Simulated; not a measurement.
# Ni5Yb, PBE +U: a self-consistent calculation at fixed positions

Program: an electronic-structure code (development build), plane waves with its own PAW datasets. The cell matches entry 1538923 of the Crystallography Open Database, at 0.989 times its volume per atom.

## Input

Lengths are in Å, energies in eV and positions fractional. Keys for the starting density, mixing and convergence are left out.

```yaml
crystal:
  lattice:
    - [4.80753614, 0.0, 0.0]
    - [-2.40376807, 4.16344982, 0.0]
    - [0.0, 0.0, 3.96078817]
  atoms:
    - { symbol: Ni, position: [0.5, 0.0, 0.5] }
    - { symbol: Ni, position: [0.5, 0.5, 0.5] }
    - { symbol: Ni, position: [0.0, 0.5, 0.5] }
    - { symbol: Ni, position: [0.3333, 0.6667, 0.0] }
    - { symbol: Ni, position: [0.6666, 0.3333, 0.0] }
    - { symbol: Yb, position: [0.0, 0.0, 0.0] }
kpoints:
  mp_grid: { grid: [4, 4, 5], shift: [0.0, 0.0, 0.0] }
magnetization:
  spin_polarized: true
scf:
  occupations: { method: fermi_dirac }
hamiltonian:
  pseudopotentials: { kind: paw }
  xc: pbe
  hubbard:
    projectors: all-electron-ortho-atomic
    sites: [{ species: Yb, l: f, u_eff: 5.73 }]
basis:
  ecutwfc: 420
```

## Result

- Free energy: -42994.0519 eV per cell, -7165.6753 eV per atom (its zero depends on the PAW datasets)
- Energy extrapolated to zero smearing: -42993.8994 eV per cell
- Valence electrons: 114
- k-points at the start of the run: 21
- Spin: collinear
- Total spin moment of the cell: about -2.2 μB

Electrons near each atom are the smooth valence density's integral over a sphere (radii in Å: Ni 1.38, Yb 1.40). The spheres may overlap, only waves up to 11 Å⁻¹ are summed, and the values aren't ionic charges. The spin moments are the program's own, from other spheres that don't overlap.

| Atom | Electrons | Spin moment, μB |
|---|---|---|
| Ni 1 | 17.96 | -0.48 |
| Ni 2 | 17.96 | -0.48 |
| Ni 3 | 17.96 | -0.48 |
| Ni 4 | 17.91 | -0.45 |
| Ni 5 | 17.91 | -0.45 |
| Yb 6 | 22.30 | -0.05 |

Eigenvalues of the Hubbard occupation matrices (spin up; spin down):

- Yb 6 4f: 0.96 0.98 0.98 0.99 0.99 0.99 0.99; 0.99 0.99 0.99 0.99 0.99 0.99 0.99

Long-wave Fourier components of the smooth valence density, as its integral over the cell times exp(-iG·r), in electrons:

| h k l | d, Å | Re | Im |
|---|---|---|---|
| 0 1 0 | 4.163 | -11.5 | 0.00 |
| 1 0 0 | 4.163 | -11.5 | 0.00 |
| 1 -1 0 | 4.163 | -11.5 | 0.00 |
| 0 0 1 | 3.961 | 3.83 | 0.00 |
| 0 1 1 | 2.870 | 16.1 | 0.00 |
| 0 1 -1 | 2.870 | 16.1 | 0.00 |
| 1 0 1 | 2.870 | 16.1 | 0.00 |
| 1 0 -1 | 2.870 | 16.1 | 0.00 |
| 1 -1 1 | 2.870 | 16.1 | 0.00 |
| 1 -1 -1 | 2.870 | 16.1 | 0.00 |
| 1 1 0 | 2.404 | 26.1 | 0.01 |
| 1 -2 0 | 2.404 | 26.1 | 0.01 |
| 2 -1 0 | 2.404 | 26.1 | 0.02 |
| 0 2 0 | 2.082 | 34.0 | 0.00 |

This state isn't known to be the ground state.
